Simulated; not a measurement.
# Pt3In, r2SCAN: a self-consistent calculation at fixed positions

Program: an electronic-structure code (development build), plane waves with its own PAW datasets. The cell is a known structure type with other elements put in, at an estimated volume, with no exact symmetry. It was generated, and needn't be a real material.

## Input

Lengths are in Å, energies in eV and positions fractional. Keys for the starting density, mixing and convergence are left out.

```yaml
crystal:
  lattice:
    - [4.12832842, -0.00219867, 0.01874428]
    - [-0.00219867, 4.14896088, 0.01122998]
    - [0.01874428, 0.01122998, 4.08779167]
  atoms:
    - { symbol: Pt, position: [0.52287, 0.484729, 0.0404] }
    - { symbol: Pt, position: [0.993243, 0.494076, 0.460995] }
    - { symbol: Pt, position: [0.523758, 0.00616, 0.498178] }
    - { symbol: In, position: [0.934447, 0.948533, 0.023791] }
kpoints:
  mp_grid: { grid: [4, 4, 5], shift: [0.5, 0.5, 0.0] }
magnetization:
  spin_polarized: false
scf:
  occupations: { method: gaussian, width: 0.0672 }
  lower_state_search: "off"
hamiltonian:
  pseudopotentials: { kind: paw }
  xc: r2scan
basis:
  ecutwfc: 500
```

## Result

- Free energy: -43222.7082 eV per cell, -10805.6771 eV per atom (its zero depends on the PAW datasets)
- Energy extrapolated to zero smearing: -43222.7050 eV per cell
- Valence electrons: 67
- k-points at the start of the run: 40
- Spin: not polarised

Electrons near each atom are the smooth valence density's integral over a sphere (radii in Å: Pt 1.40, In 1.40). The spheres may overlap, only waves up to 11 Å⁻¹ are summed, and the values aren't ionic charges.

| Atom | Electrons |
|---|---|
| Pt 1 | 17.04 |
| Pt 2 | 17.01 |
| Pt 3 | 16.99 |
| In 4 | 11.66 |

Long-wave Fourier components of the smooth valence density, as its integral over the cell times exp(-iG·r), in electrons:

| h k l | d, Å | Re | Im |
|---|---|---|---|
| 0 1 0 | 4.149 | -4.66 | 0.68 |
| 1 0 0 | 4.128 | -4.73 | 8.39 |
| 0 0 1 | 4.088 | -4.35 | -8.29 |
| 1 -1 0 | 2.928 | -3.54 | -0.74 |
| 1 1 0 | 2.925 | -4.97 | 5.61 |
| 0 1 1 | 2.920 | -3.66 | 6.19 |
| 1 0 1 | 2.918 | -2.34 | 1.54 |
| 0 1 -1 | 2.904 | -3.65 | -1.93 |
| 1 0 -1 | 2.892 | -4.21 | 3.20 |
| 1 1 1 | 2.390 | 29.2 | 2.01 |
| 1 -1 1 | 2.383 | 29.8 | -3.08 |
| 1 -1 -1 | 2.377 | 30.5 | -1.50 |
| 1 1 -1 | 2.367 | 28.1 | 3.21 |
| 0 2 0 | 2.075 | 24.2 | 4.27 |

This state isn't known to be the ground state.
